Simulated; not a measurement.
# F4InP, PBE: a self-consistent calculation at fixed positions

Program: an electronic-structure code (development build), plane waves with its own PAW datasets. The cell is a known structure type with other elements put in, at an estimated volume. It was generated, and needn't be a real material.

## Input

Lengths are in Å, energies in eV and positions fractional. Keys for the starting density, mixing and convergence are left out.

```yaml
crystal:
  lattice:
    - [0.0, 4.913538, 0.0]
    - [4.913538, 0.0, 0.0]
    - [2.456769, 2.456769, -3.95757]
  atoms:
    - { symbol: F, position: [0.3691, 0.4359, 0.7396] }
    - { symbol: F, position: [0.5641, 0.1087, 0.2604] }
    - { symbol: F, position: [0.8913, 0.8245, 0.7396] }
    - { symbol: F, position: [0.1755, 0.6309, 0.2604] }
    - { symbol: In, position: [0.0, 0.0, 0.0] }
    - { symbol: P, position: [0.25, 0.75, 0.5] }
kpoints:
  mp_grid: { grid: [4, 4, 5], shift: [0.5, 0.5, 0.0] }
magnetization:
  spin_polarized: false
scf:
  occupations: { method: fermi_dirac }
  lower_state_search: "off"
hamiltonian:
  pseudopotentials: { kind: paw }
  xc: pbe
basis:
  ecutwfc: 420
```

## Result

- Free energy: -9582.8280 eV per cell, -1597.1380 eV per atom (its zero depends on the PAW datasets)
- Energy extrapolated to zero smearing: -9582.8266 eV per cell
- Valence electrons: 46
- k-points at the start of the run: 40
- Spin: not polarised

Electrons near each atom are the smooth valence density's integral over a sphere (radii in Å: F 0.96, In 1.40, P 1.39). The spheres may overlap, only waves up to 11 Å⁻¹ are summed, and the values aren't ionic charges.

| Atom | Electrons |
|---|---|
| F 1 | 6.74 |
| F 2 | 6.74 |
| F 3 | 6.74 |
| F 4 | 6.74 |
| In 5 | 11.60 |
| P 6 | 5.86 |

Long-wave Fourier components of the smooth valence density, as its integral over the cell times exp(-iG·r), in electrons:

| h k l | d, Å | Re | Im |
|---|---|---|---|
| 0 1 0 | 4.175 | 7.12 | 6.30 |
| 0 1 1 | 4.175 | 7.12 | -6.30 |
| 1 0 0 | 4.175 | 7.12 | -6.30 |
| 1 0 1 | 4.175 | 7.12 | 6.30 |
| 0 0 1 | 3.958 | 5.16 | 0.00 |
| 1 1 1 | 3.474 | 5.90 | 0.00 |
| 1 -1 0 | 3.474 | 5.90 | 0.00 |
| 1 1 0 | 2.611 | 7.83 | 18.7 |
| 1 1 2 | 2.611 | 7.83 | -18.7 |
| 1 -1 1 | 2.611 | 7.83 | 18.7 |
| 1 -1 -1 | 2.611 | 7.83 | -18.7 |
| 0 2 1 | 2.457 | -9.61 | 0.00 |
| 2 0 1 | 2.457 | -9.61 | 0.00 |
| 0 1 2 | 2.325 | 7.77 | -1.71 |

This state isn't known to be the ground state.
